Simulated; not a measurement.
# TlSi2, PBE: a self-consistent calculation at fixed positions

Program: an electronic-structure code (development build), plane waves with its own PAW datasets. The cell is a crystal's, with a point defect. It was generated, and needn't be a real material.

## Input

Lengths are in Å, energies in eV and positions fractional. Keys for the starting density, mixing and convergence are left out.

```yaml
crystal:
  lattice:
    - [3.955904, 0.138442, 0.019475]
    - [-1.858057, 3.306687, -0.069082]
    - [0.020629, -0.072586, 4.157136]
  atoms:
    - { symbol: Tl, position: [0.943539, 0.939093, 0.002627] }
    - { symbol: Si, position: [0.301399, 0.572206, 0.470533] }
    - { symbol: Si, position: [0.679549, 0.312413, 0.499417] }
kpoints:
  mp_grid: { grid: [5, 5, 4], shift: [0.5, 0.5, 0.0] }
magnetization:
  spin_polarized: false
scf:
  occupations: { method: fermi_dirac }
hamiltonian:
  pseudopotentials: { kind: paw }
  xc: pbe
basis:
  ecutwfc: 420
```

## Result

- Free energy: -12713.6787 eV per cell, -4237.8929 eV per atom (its zero depends on the PAW datasets)
- Energy extrapolated to zero smearing: -12713.6595 eV per cell
- Valence electrons: 21
- k-points at the start of the run: 51
- Spin: not polarised

Electrons near each atom are the smooth valence density's integral over a sphere (radii in Å: Tl 1.40, Si 1.40). The spheres may overlap, only waves up to 11 Å⁻¹ are summed, and the values aren't ionic charges.

| Atom | Electrons |
|---|---|
| Tl 1 | 11.38 |
| Si 2 | 3.71 |
| Si 3 | 3.72 |

Long-wave Fourier components of the smooth valence density, as its integral over the cell times exp(-iG·r), in electrons:

| h k l | d, Å | Re | Im |
|---|---|---|---|
| 0 0 1 | 4.155 | 4.99 | -0.53 |
| 1 0 0 | 3.517 | 6.37 | 2.71 |
| 0 1 0 | 3.368 | 5.31 | 2.18 |
| 1 -1 0 | 3.306 | 6.52 | 0.12 |
| 1 0 -1 | 2.695 | 6.37 | 2.18 |
| 1 0 1 | 2.674 | 6.11 | 2.07 |
| 0 1 -1 | 2.663 | 6.44 | 2.57 |
| 1 -1 1 | 2.622 | 6.53 | -0.41 |
| 0 1 1 | 2.572 | 6.22 | 2.49 |
| 1 -1 -1 | 2.553 | 6.05 | -0.23 |
| 0 0 2 | 2.078 | 4.40 | -0.07 |
| 1 1 0 | 2.014 | 2.84 | 2.58 |
| 2 -1 0 | 1.974 | 3.34 | 1.22 |
| 1 -2 0 | 1.895 | 2.93 | -1.21 |

This state isn't known to be the ground state.
